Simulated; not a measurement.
# SnErAuCd4Se4, PBE: a self-consistent calculation at fixed positions

Program: an electronic-structure code (development build), plane waves with its own PAW datasets. The cell is a stack of two films. It was generated, and needn't be a real material.

## Input

Lengths are in Å, energies in eV and positions fractional. Keys for the starting density, mixing and convergence are left out.

```yaml
crystal:
  lattice:
    - [4.47182, 0.017984, 0.080097]
    - [2.220335, -3.965315, -0.010089]
    - [0.314494, 0.227314, 17.902927]
  atoms:
    - { symbol: Sn, position: [0.792437, 0.87642, 0.056384] }
    - { symbol: Er, position: [0.428021, 0.581987, 0.172377] }
    - { symbol: Au, position: [0.140116, 0.250236, 0.119358] }
    - { symbol: Cd, position: [0.878108, 0.781618, 0.360201] }
    - { symbol: Cd, position: [0.884797, 0.754002, 0.736602] }
    - { symbol: Cd, position: [0.533568, 0.454222, 0.548654] }
    - { symbol: Cd, position: [0.546046, 0.460629, 0.921241] }
    - { symbol: Se, position: [0.859237, 0.790655, 0.504466] }
    - { symbol: Se, position: [0.893005, 0.756164, 0.873366] }
    - { symbol: Se, position: [0.542961, 0.442741, 0.321898] }
    - { symbol: Se, position: [0.531069, 0.449408, 0.692028] }
kpoints:
  mp_grid: { grid: [5, 5, 1], shift: [0.5, 0.5, 0.5] }
magnetization:
  spin_polarized: false
scf:
  occupations: { method: fermi_dirac }
  lower_state_search: "off"
hamiltonian:
  pseudopotentials: { kind: paw }
  xc: pbe
basis:
  ecutwfc: 420
```

## Result

- Free energy: -86158.8230 eV per cell, -7832.6203 eV per atom (its zero depends on the PAW datasets)
- Energy extrapolated to zero smearing: -86158.5062 eV per cell
- Valence electrons: 199
- k-points at the start of the run: 13
- Spin: not polarised

Electrons near each atom are the smooth valence density's integral over a sphere (radii in Å: Sn 1.40, Er 1.40, Au 1.40, Cd 1.40, Se 1.40). The spheres may overlap, only waves up to 11 Å⁻¹ are summed, and the values aren't ionic charges.

| Atom | Electrons |
|---|---|
| Sn 1 | 12.21 |
| Er 2 | 20.11 |
| Au 3 | 18.03 |
| Cd 4 | 18.71 |
| Cd 5 | 18.76 |
| Cd 6 | 18.69 |
| Cd 7 | 18.60 |
| Se 8 | 15.04 |
| Se 9 | 15.08 |
| Se 10 | 15.07 |
| Se 11 | 15.05 |

Long-wave Fourier components of the smooth valence density, as its integral over the cell times exp(-iG·r), in electrons:

| h k l | d, Å | Re | Im |
|---|---|---|---|
| 0 0 1 | 17.890 | 3.75 | -4.60 |
| 0 0 2 | 8.945 | -2.61 | -6.91 |
| 0 0 3 | 5.963 | -11.2 | -7.88 |
| 0 0 4 | 4.473 | -22.3 | 1.17 |
| 0 1 0 | 3.973 | -54.6 | 40.2 |
| 1 0 0 | 3.908 | -17.5 | 43.4 |
| 0 1 -1 | 3.900 | 15.5 | -7.04 |
| 1 1 0 | 3.884 | 23.8 | 46.9 |
| 0 1 1 | 3.858 | -4.98 | -13.4 |
| 1 0 1 | 3.853 | -16.8 | -11.7 |
| 1 1 1 | 3.810 | -20.9 | -16.4 |
| 1 0 -1 | 3.784 | 24.2 | -20.1 |
| 1 1 -1 | 3.781 | 6.46 | -11.7 |
| 0 1 -2 | 3.666 | 35.9 | -11.7 |

This state isn't known to be the ground state.
